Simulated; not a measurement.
# Yb4Ge8Pt4, r2SCAN: a self-consistent calculation at fixed positions

Program: an electronic-structure code (development build), plane waves with its own PAW datasets. The cell is a known structure type with other elements put in, then strained and with its atoms displaced. It was generated, and needn't be a real material.

## Input

Lengths are in Å, energies in eV and positions fractional. Keys for the starting density, mixing and convergence are left out.

```yaml
crystal:
  lattice:
    - [0.096276, -0.138063, 8.588936]
    - [4.447553, 0.029062, 0.047387]
    - [2.231088, 8.148053, -4.400427]
  atoms:
    - { symbol: Yb, position: [0.705541, 0.820105, 0.408474] }
    - { symbol: Yb, position: [0.285789, 0.185016, 0.626054] }
    - { symbol: Ge, position: [0.57189, 0.454005, 0.158649] }
    - { symbol: Ge, position: [0.414738, 0.600011, 0.849299] }
    - { symbol: Yb, position: [0.257135, 0.953143, 0.99496] }
    - { symbol: Yb, position: [0.701497, 0.069732, 0.00973] }
    - { symbol: Ge, position: [0.63383, 0.259378, 0.556844] }
    - { symbol: Ge, position: [0.03668, 0.724086, 0.396983] }
    - { symbol: Ge, position: [0.385728, 0.800792, 0.433984] }
    - { symbol: Ge, position: [0.969422, 0.212474, 0.564173] }
    - { symbol: Pt, position: [0.348109, 0.36735, 0.284375] }
    - { symbol: Pt, position: [0.061956, 0.676478, 0.702959] }
    - { symbol: Pt, position: [0.621719, 0.64391, 0.72186] }
    - { symbol: Pt, position: [0.878829, 0.45732, 0.254107] }
    - { symbol: Ge, position: [0.0708, 0.38819, 0.143192] }
    - { symbol: Ge, position: [0.944459, 0.567782, 0.845661] }
kpoints:
  mp_grid: { grid: [3, 4, 3], shift: [0.0, 0.0, 0.0] }
magnetization:
  spin_polarized: false
scf:
  occupations: { method: methfessel_paxton, width: 0.0396 }
  lower_state_search: standard
hamiltonian:
  pseudopotentials: { kind: paw }
  xc: r2scan
basis:
  ecutwfc: 500
```

## Result

- Free energy: -139799.7433 eV per cell, -8737.4840 eV per atom (its zero depends on the PAW datasets)
- Energy extrapolated to zero smearing: -139799.7430 eV per cell
- Valence electrons: 280
- k-points at the start of the run: 19
- Spin: not polarised

Electrons near each atom are the smooth valence density's integral over a sphere (radii in Å: Yb 1.40, Ge 1.40, Pt 1.40). The spheres may overlap, only waves up to 11 Å⁻¹ are summed, and the values aren't ionic charges.

| Atom | Electrons |
|---|---|
| Yb 1 | 22.17 |
| Yb 2 | 22.22 |
| Ge 3 | 13.29 |
| Ge 4 | 13.22 |
| Yb 5 | 22.00 |
| Yb 6 | 22.01 |
| Ge 7 | 13.00 |
| Ge 8 | 13.67 |
| Ge 9 | 13.16 |
| Ge 10 | 13.39 |
| Pt 11 | 17.49 |
| Pt 12 | 17.60 |
| Pt 13 | 17.17 |
| Pt 14 | 17.66 |
| Ge 15 | 13.67 |
| Ge 16 | 13.83 |

Long-wave Fourier components of the smooth valence density, as its integral over the cell times exp(-iG·r), in electrons:

| h k l | d, Å | Re | Im |
|---|---|---|---|
| 0 0 1 | 8.061 | -18.0 | -0.76 |
| 1 0 -1 | 7.681 | -17.7 | -4.63 |
| 1 0 0 | 7.477 | -4.99 | 0.34 |
| 1 0 -2 | 4.623 | -1.54 | 10.2 |
| 1 0 1 | 4.490 | 10.2 | -3.55 |
| 0 1 1 | 4.302 | -10.2 | 3.28 |
| 2 0 -1 | 4.292 | -25.3 | -12.3 |
| 0 1 0 | 4.271 | -21.1 | 7.05 |
| 0 0 2 | 4.030 | 7.56 | -5.12 |
| 1 1 0 | 3.985 | -23.6 | -5.57 |
| 1 -1 -1 | 3.913 | -36.9 | -4.03 |
| 2 0 -2 | 3.840 | -4.97 | -16.7 |
| 2 0 0 | 3.739 | -12.7 | -8.76 |
| 1 1 -1 | 3.575 | 11.2 | -8.80 |

This state isn't known to be the ground state.
